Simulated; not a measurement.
# YP2Ni2, PBEsol: a self-consistent calculation at fixed positions

Program: an electronic-structure code (development build), plane waves with its own PAW datasets. The cell is a known structure type with other elements put in, at an estimated volume. It was generated, and needn't be a real material.

## Input

Lengths are in Å, energies in eV and positions fractional. Keys for the starting density, mixing and convergence are left out.

```yaml
crystal:
  lattice:
    - [0.0, 3.89392, 0.0]
    - [3.89392, 0.0, 0.0]
    - [1.94696, 1.94696, -4.736233]
  atoms:
    - { symbol: "Y", position: [0.0, 0.0, 0.0] }
    - { symbol: P, position: [0.375, 0.375, 0.25] }
    - { symbol: P, position: [0.625, 0.625, 0.75] }
    - { symbol: Ni, position: [0.75, 0.25, 0.5] }
    - { symbol: Ni, position: [0.25, 0.75, 0.5] }
kpoints:
  mp_grid: { grid: [5, 5, 4], shift: [0.5, 0.5, 0.0] }
magnetization:
  spin_polarized: false
scf:
  occupations: { method: fermi_dirac }
  lower_state_search: "off"
hamiltonian:
  pseudopotentials: { kind: paw }
  xc: pbesol
basis:
  ecutwfc: 420
```

## Result

- Free energy: -16890.6650 eV per cell, -3378.1330 eV per atom (its zero depends on the PAW datasets)
- Energy extrapolated to zero smearing: -16890.6399 eV per cell
- Valence electrons: 57
- k-points at the start of the run: 33
- Spin: not polarised

Electrons near each atom are the smooth valence density's integral over a sphere (radii in Å: Y 1.40, P 1.39, Ni 1.38). The spheres may overlap, only waves up to 11 Å⁻¹ are summed, and the values aren't ionic charges.

| Atom | Electrons |
|---|---|
| Y 1 | 8.95 |
| P 2 | 4.95 |
| P 3 | 4.95 |
| Ni 4 | 18.17 |
| Ni 5 | 18.17 |

Long-wave Fourier components of the smooth valence density, as its integral over the cell times exp(-iG·r), in electrons:

| h k l | d, Å | Re | Im |
|---|---|---|---|
| 0 0 1 | 4.736 | -24.1 | 0.00 |
| 0 1 0 | 3.602 | 2.90 | 0.00 |
| 0 1 1 | 3.602 | 2.90 | 0.00 |
| 1 0 0 | 3.602 | 2.90 | 0.00 |
| 1 0 1 | 3.602 | 2.90 | 0.00 |
| 1 1 1 | 2.753 | -18.6 | 0.00 |
| 1 -1 0 | 2.753 | -18.6 | 0.00 |
| 0 1 2 | 2.453 | 5.41 | 0.00 |
| 0 1 -1 | 2.453 | 5.41 | 0.00 |
| 1 0 2 | 2.453 | 5.41 | 0.00 |
| 1 0 -1 | 2.453 | 5.41 | 0.00 |
| 1 1 0 | 2.380 | 27.7 | 0.00 |
| 1 1 2 | 2.380 | 27.7 | 0.00 |
| 1 -1 1 | 2.380 | 27.7 | 0.00 |

This state isn't known to be the ground state.
